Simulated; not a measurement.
# I4Tl2Ag2, a composed functional: a self-consistent calculation at fixed positions

Program: an electronic-structure code (development build), plane waves with its own PAW datasets. The cell is strained, with displaced atoms. It was generated, and needn't be a real material.

## Input

Lengths are in Å, energies in eV and positions fractional. Keys for the starting density, mixing and convergence are left out.

```yaml
crystal:
  lattice:
    - [-4.249, 4.251474, 3.910231]
    - [4.271872, -4.25618, 3.940258]
    - [4.273005, 4.280185, -3.915354]
  atoms:
    - { symbol: I, position: [0.703236, 0.192312, 0.876432] }
    - { symbol: I, position: [0.199277, 0.316743, 0.492656] }
    - { symbol: I, position: [0.334972, 0.821551, 0.141397] }
    - { symbol: I, position: [0.840502, 0.645515, 0.503077] }
    - { symbol: Tl, position: [0.258212, 0.276502, 0.02169] }
    - { symbol: Tl, position: [0.786192, 0.760274, 0.008692] }
    - { symbol: Ag, position: [0.264955, 0.73947, 0.497587] }
    - { symbol: Ag, position: [0.743711, 0.228305, 0.505997] }
kpoints:
  mp_grid: { grid: [3, 3, 3], shift: [0.0, 0.0, 0.5] }
magnetization:
  spin_polarized: false
scf:
  occupations: { method: fermi_dirac }
  lower_state_search: "off"
hamiltonian:
  pseudopotentials: { kind: paw }
  xc: { exchange: { rpw86: 0.72, slater: 0.28 }, correlation: pbe }
basis:
  ecutwfc: 420
```

## Result

- Free energy: -67892.8980 eV per cell, -8486.6123 eV per atom (its zero depends on the PAW datasets)
- Energy extrapolated to zero smearing: -67892.8979 eV per cell
- Valence electrons: 132
- k-points at the start of the run: 14
- Spin: not polarised

Electrons near each atom are the smooth valence density's integral over a sphere (radii in Å: I 1.40, Tl 1.40, Ag 1.40). The spheres may overlap, only waves up to 11 Å⁻¹ are summed, and the values aren't ionic charges.

| Atom | Electrons |
|---|---|
| I 1 | 15.04 |
| I 2 | 15.04 |
| I 3 | 15.05 |
| I 4 | 15.06 |
| Tl 5 | 11.10 |
| Tl 6 | 11.09 |
| Ag 7 | 17.91 |
| Ag 8 | 17.95 |

Long-wave Fourier components of the smooth valence density, as its integral over the cell times exp(-iG·r), in electrons:

| h k l | d, Å | Re | Im |
|---|---|---|---|
| 0 0 1 | 6.054 | -22.2 | -3.16 |
| 1 -1 0 | 6.020 | -25.8 | 2.14 |
| 0 1 0 | 5.798 | -3.23 | -2.05 |
| 0 1 -1 | 5.780 | 1.34 | 1.26 |
| 1 0 0 | 5.773 | 0.38 | -0.35 |
| 1 0 -1 | 5.764 | 6.12 | 0.69 |
| 1 -1 -1 | 4.272 | 16.3 | 1.88 |
| 1 -1 1 | 4.266 | 18.1 | -1.06 |
| 1 1 -1 | 3.925 | 2.58 | -2.88 |
| 0 1 1 | 3.448 | 30.4 | -0.40 |
| 1 0 1 | 3.441 | -29.4 | 4.66 |
| 0 1 -2 | 3.437 | -31.2 | -2.30 |
| 1 -2 0 | 3.437 | -32.7 | 8.00 |
| 1 0 -2 | 3.435 | 28.8 | -1.28 |

This state isn't known to be the ground state.
